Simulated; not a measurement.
# Rh6Eu2B2, PBE: a self-consistent calculation at fixed positions

Program: an electronic-structure code (development build), plane waves with its own PAW datasets. The cell is strained, with displaced atoms. It was generated, and needn't be a real material.

## Input

Lengths are in Å, energies in eV and positions fractional. Keys for the starting density, mixing and convergence are left out.

```yaml
crystal:
  lattice:
    - [8.297306, -0.007003, 0.002953]
    - [-0.003501, 4.146744, 0.003523]
    - [0.001476, 0.003523, 4.164193]
  atoms:
    - { symbol: Rh, position: [0.997812, 0.510836, 0.49651] }
    - { symbol: Rh, position: [0.493225, 0.507123, 0.480803] }
    - { symbol: Rh, position: [0.254857, 0.991072, 0.502814] }
    - { symbol: Rh, position: [0.738623, 0.004849, 0.491826] }
    - { symbol: Rh, position: [0.249271, 0.532956, 0.011407] }
    - { symbol: Rh, position: [0.744466, 0.503367, 0.999028] }
    - { symbol: Eu, position: [0.003934, 0.021568, 0.00297] }
    - { symbol: Eu, position: [0.520189, 0.997377, 0.988076] }
    - { symbol: B, position: [0.260083, 0.506448, 0.484081] }
    - { symbol: B, position: [0.742589, 0.499367, 0.492226] }
kpoints:
  mp_grid: { grid: [2, 4, 4], shift: [0.0, 0.0, 0.0] }
magnetization:
  spin_polarized: false
scf:
  occupations: { method: fermi_dirac }
  lower_state_search: "off"
hamiltonian:
  pseudopotentials: { kind: paw }
  xc: pbe
basis:
  ecutwfc: 420
```

## Result

- Free energy: -56254.7816 eV per cell, -5625.4782 eV per atom (its zero depends on the PAW datasets)
- Energy extrapolated to zero smearing: -56253.8603 eV per cell
- Valence electrons: 142
- k-points at the start of the run: 20
- Spin: not polarised

Electrons near each atom are the smooth valence density's integral over a sphere (radii in Å: Rh 1.40, Eu 1.40, B 1.15). The spheres may overlap, only waves up to 11 Å⁻¹ are summed, and the values aren't ionic charges.

| Atom | Electrons |
|---|---|
| Rh 1 | 16.43 |
| Rh 2 | 16.67 |
| Rh 3 | 16.53 |
| Rh 4 | 16.59 |
| Rh 5 | 16.53 |
| Rh 6 | 16.57 |
| Eu 7 | 14.91 |
| Eu 8 | 15.01 |
| B 9 | 3.65 |
| B 10 | 3.49 |

Long-wave Fourier components of the smooth valence density, as its integral over the cell times exp(-iG·r), in electrons:

| h k l | d, Å | Re | Im |
|---|---|---|---|
| 1 0 0 | 8.297 | -2.27 | 1.07 |
| 0 0 1 | 4.164 | -5.87 | -2.83 |
| 2 0 0 | 4.149 | -6.16 | -4.25 |
| 0 1 0 | 4.147 | -5.73 | 3.46 |
| 1 0 1 | 3.723 | 0.71 | 1.79 |
| 1 0 -1 | 3.721 | 1.49 | 1.36 |
| 1 -1 0 | 3.712 | -4.14 | 2.69 |
| 1 1 0 | 3.707 | 2.70 | -0.18 |
| 0 1 1 | 2.941 | 0.57 | 2.34 |
| 2 0 1 | 2.940 | 0.22 | -3.78 |
| 2 0 -1 | 2.938 | -0.19 | -4.33 |
| 0 1 -1 | 2.936 | 0.22 | -2.80 |
| 2 -1 0 | 2.935 | 0.04 | -1.48 |
| 2 1 0 | 2.930 | -0.24 | -6.75 |

This state isn't known to be the ground state.
